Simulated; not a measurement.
# Eu2Pd2Ge2, a composed functional: a self-consistent calculation at fixed positions

Program: an electronic-structure code (development build), plane waves with its own PAW datasets. The cell is a known structure type with other elements put in, at an estimated volume. It was generated, and needn't be a real material.

## Input

Lengths are in Å, energies in eV and positions fractional. Keys for the starting density, mixing and convergence are left out.

```yaml
crystal:
  lattice:
    - [-2.270614, 3.637621, 3.889308]
    - [4.541228, 0.0, 0.0]
    - [2.270614, 3.637621, -3.889308]
  atoms:
    - { symbol: Eu, position: [0.2064, 0.7064, 0.7936] }
    - { symbol: Eu, position: [0.62735, 0.62735, 0.37265] }
    - { symbol: Pd, position: [0.21675, 0.00243, 0.21189] }
    - { symbol: Pd, position: [0.78811, 0.00243, 0.78325] }
    - { symbol: Ge, position: [0.64588, 0.33353, 0.97882] }
    - { symbol: Ge, position: [0.02118, 0.33353, 0.35412] }
kpoints:
  mp_grid: { grid: [4, 5, 4], shift: [0.5, 0.5, 0.5] }
magnetization:
  spin_polarized: false
scf:
  occupations: { method: fermi_dirac, width: 0.0224 }
  lower_state_search: standard
hamiltonian:
  pseudopotentials: { kind: paw }
  xc: { exchange: r2scan, correlation: pbe }
basis:
  ecutwfc: 500
```

## Result

- Free energy: -40124.3537 eV per cell, -6687.3923 eV per atom (its zero depends on the PAW datasets)
- Energy extrapolated to zero smearing: -40124.3497 eV per cell
- Valence electrons: 98
- k-points at the start of the run: 26
- Spin: not polarised

Electrons near each atom are the smooth valence density's integral over a sphere (radii in Å: Eu 1.40, Pd 1.40, Ge 1.40). The spheres may overlap, only waves up to 11 Å⁻¹ are summed, and the values aren't ionic charges.

| Atom | Electrons |
|---|---|
| Eu 1 | 14.64 |
| Eu 2 | 14.69 |
| Pd 3 | 17.35 |
| Pd 4 | 17.35 |
| Ge 5 | 13.02 |
| Ge 6 | 13.02 |

Long-wave Fourier components of the smooth valence density, as its integral over the cell times exp(-iG·r), in electrons:

| h k l | d, Å | Re | Im |
|---|---|---|---|
| 0 0 1 | 5.313 | 5.81 | -4.70 |
| 1 0 0 | 5.313 | 5.81 | 4.70 |
| 0 1 0 | 3.922 | 5.37 | 0.08 |
| 1 -1 -1 | 3.922 | 5.37 | 0.09 |
| 1 0 -1 | 3.889 | 6.37 | 0.53 |
| 0 1 1 | 3.852 | -2.33 | 0.00 |
| 1 -1 0 | 3.852 | -2.33 | 0.00 |
| 1 0 1 | 3.638 | -17.1 | 0.00 |
| 0 1 -1 | 2.737 | 15.5 | -10.4 |
| 1 -1 -2 | 2.737 | 15.5 | -10.4 |
| 1 1 0 | 2.737 | 15.5 | -10.4 |
| 2 -1 -1 | 2.737 | 15.5 | -10.4 |
| 0 1 2 | 2.667 | -20.8 | -25.7 |
| 1 -1 1 | 2.667 | -20.8 | -25.7 |

This state isn't known to be the ground state.
